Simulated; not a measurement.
# S2K2Cu2, r2SCAN: a self-consistent calculation at fixed positions

Program: an electronic-structure code (development build), plane waves with its own PAW datasets. The cell is a known structure type with other elements put in, then strained and with its atoms displaced. It was generated, and needn't be a real material.

## Input

Lengths are in Å, energies in eV and positions fractional. Keys for the starting density, mixing and convergence are left out.

```yaml
crystal:
  lattice:
    - [4.005821, -0.050158, 0.07752]
    - [-2.046349, 3.619941, 0.076123]
    - [0.176923, 0.302759, 9.683427]
  atoms:
    - { symbol: S, position: [0.33271, 0.64993, 0.256461] }
    - { symbol: S, position: [0.661818, 0.352622, 0.744412] }
    - { symbol: K, position: [0.976672, 0.974837, 0.003805] }
    - { symbol: K, position: [0.998657, 0.977686, 0.503974] }
    - { symbol: Cu, position: [0.320645, 0.667988, 0.749688] }
    - { symbol: Cu, position: [0.655838, 0.318375, 0.259326] }
kpoints:
  mp_grid: { grid: [5, 5, 2], shift: [0.5, 0.5, 0.5] }
magnetization:
  spin_polarized: false
scf:
  occupations: { method: fermi_dirac, width: 0.088 }
  lower_state_search: "off"
hamiltonian:
  pseudopotentials: { kind: paw }
  xc: r2scan
basis:
  ecutwfc: 500
```

## Result

- Free energy: -18163.8927 eV per cell, -3027.3154 eV per atom (its zero depends on the PAW datasets)
- Energy extrapolated to zero smearing: -18163.8926 eV per cell
- Valence electrons: 68
- k-points at the start of the run: 25
- Spin: not polarised

Electrons near each atom are the smooth valence density's integral over a sphere (radii in Å: S 1.32, K 1.40, Cu 1.40). The spheres may overlap, only waves up to 11 Å⁻¹ are summed, and the values aren't ionic charges.

| Atom | Electrons |
|---|---|
| S 1 | 5.38 |
| S 2 | 5.39 |
| K 3 | 7.82 |
| K 4 | 7.87 |
| Cu 5 | 18.55 |
| Cu 6 | 18.53 |

Long-wave Fourier components of the smooth valence density, as the integral over the cell of the density times exp(-iG·r), in electrons:

| h k l | d, Å | Re | Im |
|---|---|---|---|
| 0 0 1 | 9.663 | -1.56 | 0.04 |
| 0 0 2 | 4.832 | -29.2 | 1.30 |
| 0 1 0 | 3.589 | -6.85 | 1.16 |
| 1 -1 0 | 3.536 | -8.20 | -1.42 |
| 1 0 0 | 3.457 | -7.32 | -0.31 |
| 0 1 1 | 3.437 | -21.6 | -0.34 |
| 1 0 1 | 3.324 | 21.5 | 1.92 |
| 1 -1 1 | 3.323 | -19.0 | 0.73 |
| 1 -1 -1 | 3.317 | 20.2 | 2.04 |
| 0 1 -1 | 3.296 | 22.5 | 2.07 |
| 0 0 3 | 3.221 | 3.35 | -0.22 |
| 1 0 -1 | 3.191 | -20.4 | -1.79 |
| 0 1 2 | 2.973 | 27.5 | 0.77 |
| 1 0 2 | 2.901 | 25.3 | 0.54 |

This state isn't known to be the ground state.
